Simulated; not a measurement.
# Si4Ta4Ir4, a composed functional: a self-consistent calculation at fixed positions

Program: an electronic-structure code (development build), plane waves with its own PAW datasets. The cell is disordered. It was generated, and needn't be a real material.

## Input

Lengths are in Å, energies in eV and positions fractional. Keys for the starting density, mixing and convergence are left out.

```yaml
crystal:
  lattice:
    - [7.173913, 0.192182, 0.6096]
    - [0.065879, 5.467647, 0.058108]
    - [-0.082072, -1.373301, 5.123522]
  atoms:
    - { symbol: Si, position: [0.333764, 0.770315, 0.337468] }
    - { symbol: Si, position: [0.819025, 0.498734, 0.480456] }
    - { symbol: Si, position: [0.832627, 0.937193, 0.992367] }
    - { symbol: Si, position: [0.627699, 0.634482, 0.227205] }
    - { symbol: Ta, position: [0.298186, 0.908302, 0.914612] }
    - { symbol: Ta, position: [0.171963, 0.406001, 0.467357] }
    - { symbol: Ta, position: [0.417433, 0.393519, 0.882126] }
    - { symbol: Ta, position: [0.013082, 0.951003, 0.561447] }
    - { symbol: Ir, position: [0.046299, 0.614894, 0.084924] }
    - { symbol: Ir, position: [0.534689, 0.214777, 0.291221] }
    - { symbol: Ir, position: [0.634357, 0.930002, 0.643544] }
    - { symbol: Ir, position: [0.794203, 0.343865, 0.864549] }
kpoints:
  mp_grid: { grid: [3, 4, 4], shift: [0.0, 0.5, 0.0] }
magnetization:
  spin_polarized: false
scf:
  occupations: { method: fermi_dirac }
  lower_state_search: "off"
hamiltonian:
  pseudopotentials: { kind: paw }
  xc: { exchange: r2scan, correlation: pbe }
basis:
  ecutwfc: 500
```

## Result

- Free energy: -90109.3394 eV per cell, -7509.1116 eV per atom (its zero depends on the PAW datasets)
- Energy extrapolated to zero smearing: -90109.1888 eV per cell
- Valence electrons: 136
- k-points at the start of the run: 24
- Spin: not polarised

Electrons near each atom are the smooth valence density's integral over a sphere (radii in Å: Si 1.40, Ta 1.40, Ir 1.40). The spheres may overlap, only waves up to 11 Å⁻¹ are summed, and the values aren't ionic charges.

| Atom | Electrons |
|---|---|
| Si 1 | 3.91 |
| Si 2 | 3.80 |
| Si 3 | 3.65 |
| Si 4 | 4.22 |
| Ta 5 | 11.16 |
| Ta 6 | 11.17 |
| Ta 7 | 11.22 |
| Ta 8 | 11.28 |
| Ir 9 | 16.19 |
| Ir 10 | 16.00 |
| Ir 11 | 16.29 |
| Ir 12 | 16.37 |

Long-wave Fourier components of the smooth valence density, as the integral over the cell of the density times exp(-iG·r), in electrons:

| h k l | d, Å | Re | Im |
|---|---|---|---|
| 1 0 0 | 7.178 | -3.77 | 2.94 |
| 0 1 0 | 5.288 | -2.47 | -7.93 |
| 0 0 1 | 5.125 | 4.92 | 9.63 |
| 1 1 0 | 4.377 | -2.76 | 22.0 |
| 1 0 1 | 4.320 | -8.60 | -2.76 |
| 0 1 -1 | 4.254 | -15.1 | -8.89 |
| 1 -1 0 | 4.148 | -20.8 | -9.79 |
| 1 0 -1 | 4.037 | 11.2 | -2.77 |
| 1 -1 1 | 3.683 | -29.7 | -15.0 |
| 1 1 -1 | 3.637 | -5.46 | -13.2 |
| 2 0 0 | 3.589 | 7.27 | -10.9 |
| 0 1 1 | 3.290 | -16.7 | 11.2 |
| 1 1 1 | 3.087 | 23.3 | 0.18 |
| 2 1 0 | 3.050 | 8.20 | -4.31 |

This state isn't known to be the ground state.
